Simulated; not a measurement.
# Sr2F2Bi2S4, PBE: a self-consistent calculation at fixed positions

Program: an electronic-structure code (development build), plane waves with its own PAW datasets. The cell is strained, with displaced atoms. It was generated, and needn't be a real material.

## Input

Lengths are in Å, energies in eV and positions fractional. Keys for the starting density, mixing and convergence are left out.

```yaml
crystal:
  lattice:
    - [4.03163, -0.079034, -0.022825]
    - [-0.079034, 4.268831, -0.133176]
    - [-0.077299, -0.451016, 14.285093]
  atoms:
    - { symbol: Sr, position: [0.271603, 0.285676, 0.105037] }
    - { symbol: Sr, position: [0.682613, 0.804397, 0.886544] }
    - { symbol: F, position: [0.771434, 0.203023, 0.98775] }
    - { symbol: F, position: [0.256245, 0.802857, 0.980956] }
    - { symbol: Bi, position: [0.155719, 0.24618, 0.616048] }
    - { symbol: Bi, position: [0.682674, 0.758623, 0.388887] }
    - { symbol: S, position: [0.243996, 0.195045, 0.369742] }
    - { symbol: S, position: [0.736887, 0.752982, 0.604189] }
    - { symbol: S, position: [0.257941, 0.260665, 0.809937] }
    - { symbol: S, position: [0.776754, 0.771886, 0.184894] }
kpoints:
  mp_grid: { grid: [5, 4, 2], shift: [0.0, 0.5, 0.0] }
magnetization:
  spin_polarized: false
scf:
  occupations: { method: fermi_dirac }
  lower_state_search: "off"
hamiltonian:
  pseudopotentials: { kind: paw }
  xc: pbe
basis:
  ecutwfc: 420
```

## Result

- Free energy: -37116.8644 eV per cell, -3711.6864 eV per atom (its zero depends on the PAW datasets)
- Energy extrapolated to zero smearing: -37116.8330 eV per cell
- Valence electrons: 88
- k-points at the start of the run: 20
- Spin: not polarised

Electrons near each atom are the smooth valence density's integral over a sphere (radii in Å: Sr 1.40, F 0.96, Bi 1.40, S 1.32). The spheres may overlap, only waves up to 11 Å⁻¹ are summed, and the values aren't ionic charges.

| Atom | Electrons |
|---|---|
| Sr 1 | 7.96 |
| Sr 2 | 8.19 |
| F 3 | 6.72 |
| F 4 | 6.72 |
| Bi 5 | 12.61 |
| Bi 6 | 12.58 |
| S 7 | 5.19 |
| S 8 | 5.23 |
| S 9 | 5.20 |
| S 10 | 5.19 |

Long-wave Fourier components of the smooth valence density, as the integral over the cell of the density times exp(-iG·r), in electrons:

| h k l | d, Å | Re | Im |
|---|---|---|---|
| 0 0 1 | 14.263 | 2.72 | 1.47 |
| 0 0 2 | 7.132 | 13.7 | 2.66 |
| 0 0 3 | 4.754 | 14.5 | 3.61 |
| 0 1 0 | 4.260 | 7.23 | -0.02 |
| 0 1 -1 | 4.154 | -4.87 | -1.81 |
| 1 0 0 | 4.029 | -1.01 | 0.29 |
| 0 1 1 | 4.013 | 10.5 | -0.29 |
| 1 0 -1 | 3.891 | -8.80 | -5.69 |
| 1 0 1 | 3.865 | 3.61 | 2.49 |
| 0 1 -2 | 3.763 | 21.9 | -3.74 |
| 0 0 4 | 3.566 | -22.7 | 2.49 |
| 0 1 2 | 3.560 | -14.3 | 5.70 |
| 1 0 -2 | 3.527 | 13.9 | 11.6 |
| 1 0 2 | 3.489 | -14.4 | -8.97 |

This state isn't known to be the ground state.
